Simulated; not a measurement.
# Cs2V2O6, r2SCAN: a self-consistent calculation at fixed positions

Program: an electronic-structure code (development build), plane waves with its own PAW datasets. The cell is a known structure type with other elements put in, at an estimated volume. It was generated, and needn't be a real material.

## Input

Lengths are in Å, energies in eV and positions fractional. Keys for the starting density, mixing and convergence are left out.

```yaml
crystal:
  lattice:
    - [-4.00646271, 0.0, 0.0]
    - [0.0, -5.84409622, 5.88589199]
    - [0.0, 2.92204811, 2.94294599]
  atoms:
    - { symbol: Cs, position: [0.0, 0.0, 0.0] }
    - { symbol: Cs, position: [0.0, 0.5, 0.0] }
    - { symbol: V, position: [0.5, 0.2603, 0.5206], spin: -2.0 }
    - { symbol: V, position: [0.5, 0.7603, 0.5206], spin: -2.0 }
    - { symbol: O, position: [0.0, 0.2322, 0.4644] }
    - { symbol: O, position: [0.0, 0.7322, 0.4644] }
    - { symbol: O, position: [0.5, 0.4816, 0.4906] }
    - { symbol: O, position: [0.5, 0.9816, 0.4906] }
    - { symbol: O, position: [0.5, 0.2453, 0.9632] }
    - { symbol: O, position: [0.5, 0.7453, 0.9632] }
kpoints:
  mp_grid: { grid: [5, 2, 4], shift: [0.5, 0.5, 0.5] }
magnetization:
  spin_polarized: true
scf:
  occupations: { method: gaussian, width: 0.0824 }
  lower_state_search: "off"
hamiltonian:
  pseudopotentials: { kind: paw }
  xc: r2scan
total_charge: -1
basis:
  ecutwfc: 500
```

## Result

- Free energy: -20612.6937 eV per cell, -2061.2694 eV per atom (its zero depends on the PAW datasets)
- Valence electrons: 81
- Spin: collinear
- Total spin moment of the cell: about -1.0 μB

Electrons near each atom are the smooth valence density's integral over a sphere (radii in Å: Cs 1.40, V 1.40, O 0.95). The spheres may overlap, only waves up to 11 Å⁻¹ are summed, and the values aren't ionic charges. The spin moments are the program's own, from other spheres that don't overlap.

| Atom | Electrons | Spin moment, μB |
|---|---|---|
| Cs 1 | 6.87 | 0.01 |
| Cs 2 | 6.87 | 0.01 |
| V 3 | 12.84 | -0.52 |
| V 4 | 12.84 | -0.52 |
| O 5 | 5.67 | 0.07 |
| O 6 | 5.67 | 0.07 |
| O 7 | 5.67 | 0.05 |
| O 8 | 5.67 | 0.05 |
| O 9 | 5.67 | 0.05 |
| O 10 | 5.67 | 0.05 |

Long-wave Fourier components of the smooth valence density, as its integral over the cell times exp(-iG·r), in electrons:

| h k l | d, Å | Re | Im |
|---|---|---|---|
| 0 2 0 | 4.147 | -19.9 | 2.09 |
| 0 0 1 | 4.147 | -19.9 | 2.09 |
| 1 0 0 | 4.006 | -19.9 | 0.00 |
| 0 2 1 | 2.943 | 12.3 | -5.56 |
| 0 2 -1 | 2.922 | 13.0 | 0.00 |
| 1 2 0 | 2.881 | 12.8 | -5.59 |
| 1 -2 0 | 2.881 | 12.8 | 5.59 |
| 1 0 1 | 2.881 | 12.8 | -5.59 |
| 1 0 -1 | 2.881 | 12.8 | 5.59 |
| 1 2 1 | 2.372 | 11.0 | 11.1 |
| 1 -2 -1 | 2.372 | 11.0 | -11.1 |
| 1 2 -1 | 2.361 | 11.6 | 0.00 |
| 1 -2 1 | 2.361 | 11.6 | 0.00 |
| 0 4 0 | 2.074 | 30.6 | 3.37 |

This state isn't known to be the ground state.
